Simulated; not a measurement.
# Na8Ag4As4, a composed functional: a self-consistent calculation at fixed positions

Program: an electronic-structure code (development build), plane waves with its own PAW datasets. The cell is a slab in vacuum. It was generated, and needn't be a real material.

## Input

Lengths are in Å, energies in eV and positions fractional. Keys for the starting density, mixing and convergence are left out.

```yaml
crystal:
  lattice:
    - [5.653541, 0.0, 0.0]
    - [1.003468, 5.560158, 0.0]
    - [0.0, 0.0, 26.79471071]
  atoms:
    - { symbol: Na, position: [0.687776, 0.946823, 0.45852481] }
    - { symbol: Na, position: [0.693359, 0.969159, 0.67206498] }
    - { symbol: Na, position: [0.311897, 0.040046, 0.36066639] }
    - { symbol: Na, position: [0.306021, 0.030028, 0.56276435] }
    - { symbol: Na, position: [0.957061, 0.690694, 0.37488168] }
    - { symbol: Na, position: [0.970986, 0.68693, 0.57949454] }
    - { symbol: Na, position: [0.054267, 0.317303, 0.4767315] }
    - { symbol: Na, position: [0.024493, 0.316754, 0.68277321] }
    - { symbol: Ag, position: [0.507376, 0.513991, 0.31722679] }
    - { symbol: Ag, position: [0.513851, 0.500993, 0.52214263] }
    - { symbol: Ag, position: [0.493445, 0.494302, 0.41739313] }
    - { symbol: Ag, position: [0.499339, 0.497613, 0.61991569] }
    - { symbol: As, position: [0.190705, 0.792433, 0.46774515] }
    - { symbol: As, position: [0.213276, 0.772112, 0.6735486] }
    - { symbol: As, position: [0.784374, 0.210323, 0.36743656] }
    - { symbol: As, position: [0.786792, 0.225688, 0.57374925] }
kpoints:
  mp_grid: { grid: [3, 3, 1], shift: [0.0, 0.0, 0.0] }
magnetization:
  spin_polarized: false
scf:
  occupations: { method: gaussian, width: 0.0191 }
  lower_state_search: "off"
hamiltonian:
  pseudopotentials: { kind: paw }
  xc:
    exchange: { pbe: { weight: 1.0, kappa: 0.908, mu: 0.1493 } }
    correlation: { pbe: { weight: 1.0, beta: 0.0443 } }
efield:
  axis: 3
  dipole_correction: true
basis:
  ecutwfc: 420
```

## Result

- Free energy: -61334.4009 eV per cell, -3833.4001 eV per atom (its zero depends on the PAW datasets)
- Energy extrapolated to zero smearing: -61334.3991 eV per cell
- Valence electrons: 208
- k-points at the start of the run: 5
- Spin: not polarised

Electrons near each atom are the smooth valence density's integral over a sphere (radii in Å: Na 1.40, Ag 1.40, As 1.40). The spheres may overlap, only waves up to 11 Å⁻¹ are summed, and the values aren't ionic charges.

| Atom | Electrons |
|---|---|
| Na 1 | 8.32 |
| Na 2 | 8.25 |
| Na 3 | 8.26 |
| Na 4 | 8.29 |
| Na 5 | 8.31 |
| Na 6 | 8.32 |
| Na 7 | 8.30 |
| Na 8 | 8.22 |
| Ag 9 | 18.02 |
| Ag 10 | 18.21 |
| Ag 11 | 18.20 |
| Ag 12 | 18.25 |
| As 13 | 14.08 |
| As 14 | 13.98 |
| As 15 | 14.08 |
| As 16 | 14.21 |

Long-wave Fourier components of the smooth valence density, as the integral over the cell of the density times exp(-iG·r), in electrons:

| h k l | d, Å | Re | Im |
|---|---|---|---|
| 0 0 1 | 26.795 | -155 | 1.79 |
| 0 0 2 | 13.397 | 43.4 | -0.34 |
| 0 0 3 | 8.932 | 35.8 | -2.77 |
| 0 0 4 | 6.699 | -38.2 | 2.56 |
| 1 0 0 | 5.564 | -33.5 | 1.60 |
| 0 1 0 | 5.560 | -37.6 | 1.76 |
| 1 0 1 | 5.447 | 32.0 | 12.7 |
| 1 0 -1 | 5.447 | 17.4 | -16.5 |
| 0 1 1 | 5.444 | 21.6 | 8.76 |
| 0 1 -1 | 5.444 | 33.9 | -9.56 |
| 0 0 5 | 5.359 | -1.48 | 2.75 |
| 1 0 2 | 5.138 | -10.8 | -8.06 |
| 1 0 -2 | 5.138 | -1.77 | 9.01 |
| 0 1 2 | 5.136 | -4.08 | -4.64 |

This state isn't known to be the ground state.
